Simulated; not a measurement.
# Fe2Bi4, a composed functional: a self-consistent calculation at fixed positions

Program: an electronic-structure code (development build), plane waves with its own PAW datasets. The cell is a known structure type with other elements put in, then strained and with its atoms displaced. It was generated, and needn't be a real material.

## Input

Lengths are in Å, energies in eV and positions fractional. Keys for the starting density, mixing and convergence are left out.

```yaml
crystal:
  lattice:
    - [4.545795, -0.098448, 0.050313]
    - [-2.358156, 3.956067, 0.076172]
    - [0.100476, 0.23366, 9.062732]
  atoms:
    - { symbol: Fe, position: [0.303443, 0.65718, 0.751131] }
    - { symbol: Fe, position: [0.624911, 0.354837, 0.275784] }
    - { symbol: Bi, position: [0.33172, 0.642911, 0.240924] }
    - { symbol: Bi, position: [0.682285, 0.281208, 0.745211] }
    - { symbol: Bi, position: [0.003803, 0.997073, 0.015909] }
    - { symbol: Bi, position: [0.060996, 0.053599, 0.484898] }
kpoints:
  mp_grid: { grid: [5, 5, 2], shift: [0.5, 0.0, 0.0] }
magnetization:
  spin_polarized: false
scf:
  occupations: { method: fermi_dirac }
  lower_state_search: "off"
hamiltonian:
  pseudopotentials: { kind: paw }
  xc: { exchange: { slater: 0.59, pbe: 0.41 }, correlation: pbe }
basis:
  ecutwfc: 420
```

## Result

- Free energy: -57472.5214 eV per cell, -9578.7536 eV per atom (its zero depends on the PAW datasets)
- Energy extrapolated to zero smearing: -57472.3636 eV per cell
- Valence electrons: 92
- k-points at the start of the run: 26
- Spin: not polarised

Electrons near each atom are the smooth valence density's integral over a sphere (radii in Å: Fe 1.40, Bi 1.40). The spheres may overlap, only waves up to 11 Å⁻¹ are summed, and the values aren't ionic charges.

| Atom | Electrons |
|---|---|
| Fe 1 | 15.54 |
| Fe 2 | 15.58 |
| Bi 3 | 12.98 |
| Bi 4 | 12.97 |
| Bi 5 | 12.65 |
| Bi 6 | 12.70 |

Long-wave Fourier components of the smooth valence density, as its integral over the cell times exp(-iG·r), in electrons:

| h k l | d, Å | Re | Im |
|---|---|---|---|
| 0 0 1 | 9.052 | -2.02 | -2.46 |
| 0 0 2 | 4.526 | -27.0 | 2.54 |
| 1 -1 0 | 4.003 | -1.44 | -0.05 |
| 0 1 0 | 3.900 | -3.95 | -4.48 |
| 1 0 0 | 3.851 | -3.36 | -6.60 |
| 1 -1 -1 | 3.669 | 8.43 | 15.0 |
| 1 -1 1 | 3.653 | -8.04 | -9.34 |
| 0 1 1 | 3.652 | -2.63 | 8.62 |
| 1 0 1 | 3.604 | 5.53 | 4.69 |
| 0 1 -1 | 3.515 | 5.59 | 2.62 |
| 1 0 -1 | 3.486 | -1.87 | -2.69 |
| 0 1 2 | 3.034 | 38.1 | -3.66 |
| 0 0 3 | 3.017 | 4.44 | -5.97 |
| 1 -1 -2 | 3.007 | 29.0 | -1.73 |

This state isn't known to be the ground state.
